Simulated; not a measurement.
# ReSi6Sr2Zn, a composed functional: a self-consistent calculation at fixed positions

Program: an electronic-structure code (development build), plane waves with its own PAW datasets. The cell is a known structure type with other elements put in, at an estimated volume. It was generated, and needn't be a real material.

## Input

Lengths are in Å, energies in eV and positions fractional. Keys for the starting density, mixing and convergence are left out.

```yaml
crystal:
  lattice:
    - [0.0, 6.144734, 0.0]
    - [6.144734, 0.0, 0.0]
    - [3.072367, 3.072367, -4.40893]
  atoms:
    - { symbol: Re, position: [0.5, 0.5, 0.0] }
    - { symbol: Si, position: [0.257, 0.257, 0.486] }
    - { symbol: Si, position: [0.743, 0.743, 0.514] }
    - { symbol: Si, position: [0.2238, 0.2934, 0.0] }
    - { symbol: Si, position: [0.2934, 0.7762, 0.0] }
    - { symbol: Si, position: [0.7762, 0.7066, 0.0] }
    - { symbol: Si, position: [0.7066, 0.2238, 0.0] }
    - { symbol: Sr, position: [0.75, 0.25, 0.5] }
    - { symbol: Sr, position: [0.25, 0.75, 0.5] }
    - { symbol: Zn, position: [0.0, 0.0, 0.0] }
kpoints:
  mp_grid: { grid: [2, 2, 3], shift: [0, 0, 0] }
magnetization:
  spin_polarized: false
scf:
  occupations: { method: gaussian, width: 0.1046 }
hamiltonian:
  pseudopotentials: { kind: paw }
  xc: { preset: r2scan0, exx: 0.153 }
basis:
  ecutwfc: 500
```

## Result

The hybrid ran on the mesh above. Its free energy and density were then corrected to a 4×4×4 mesh, by adding the change that an r2SCAN run showed between the two meshes.

- Free energy: -25137.4286 eV per cell, -2513.7429 eV per atom (its zero depends on the PAW datasets)
- Valence electrons: 71
- k-points at the start of the run: 8
- Spin: not polarised

Electrons near each atom are the smooth valence density's integral over a sphere (radii in Å: Re 1.40, Si 1.40, Sr 1.40, Zn 1.40). The spheres may overlap, only waves up to 11 Å⁻¹ are summed, and the values aren't ionic charges.

| Atom | Electrons |
|---|---|
| Re 1 | 15.39 |
| Si 2 | 3.81 |
| Si 3 | 3.81 |
| Si 4 | 3.84 |
| Si 5 | 3.84 |
| Si 6 | 3.84 |
| Si 7 | 3.84 |
| Sr 8 | 8.28 |
| Sr 9 | 8.28 |
| Zn 10 | 12.28 |

Long-wave Fourier components of the smooth valence density, as its integral over the cell times exp(-iG·r), in electrons:

| h k l | d, Å | Re | Im |
|---|---|---|---|
| 0 1 0 | 5.041 | -2.40 | 0.00 |
| 0 1 1 | 5.041 | -2.40 | 0.00 |
| 1 0 0 | 5.041 | -2.40 | 0.00 |
| 1 0 1 | 5.041 | -2.40 | 0.00 |
| 0 0 1 | 4.409 | 12.5 | 0.00 |
| 1 1 1 | 4.345 | 12.0 | 0.00 |
| 1 -1 0 | 4.345 | 12.0 | 0.00 |
| 1 1 0 | 3.095 | 24.3 | 0.00 |
| 1 1 2 | 3.095 | 24.3 | 0.00 |
| 1 -1 1 | 3.095 | 24.3 | 0.00 |
| 1 -1 -1 | 3.095 | 24.3 | 0.00 |
| 0 2 1 | 3.072 | 24.9 | 0.00 |
| 2 0 1 | 3.072 | 24.9 | 0.00 |
| 0 1 2 | 2.651 | 0.53 | 0.00 |

This state isn't known to be the ground state.
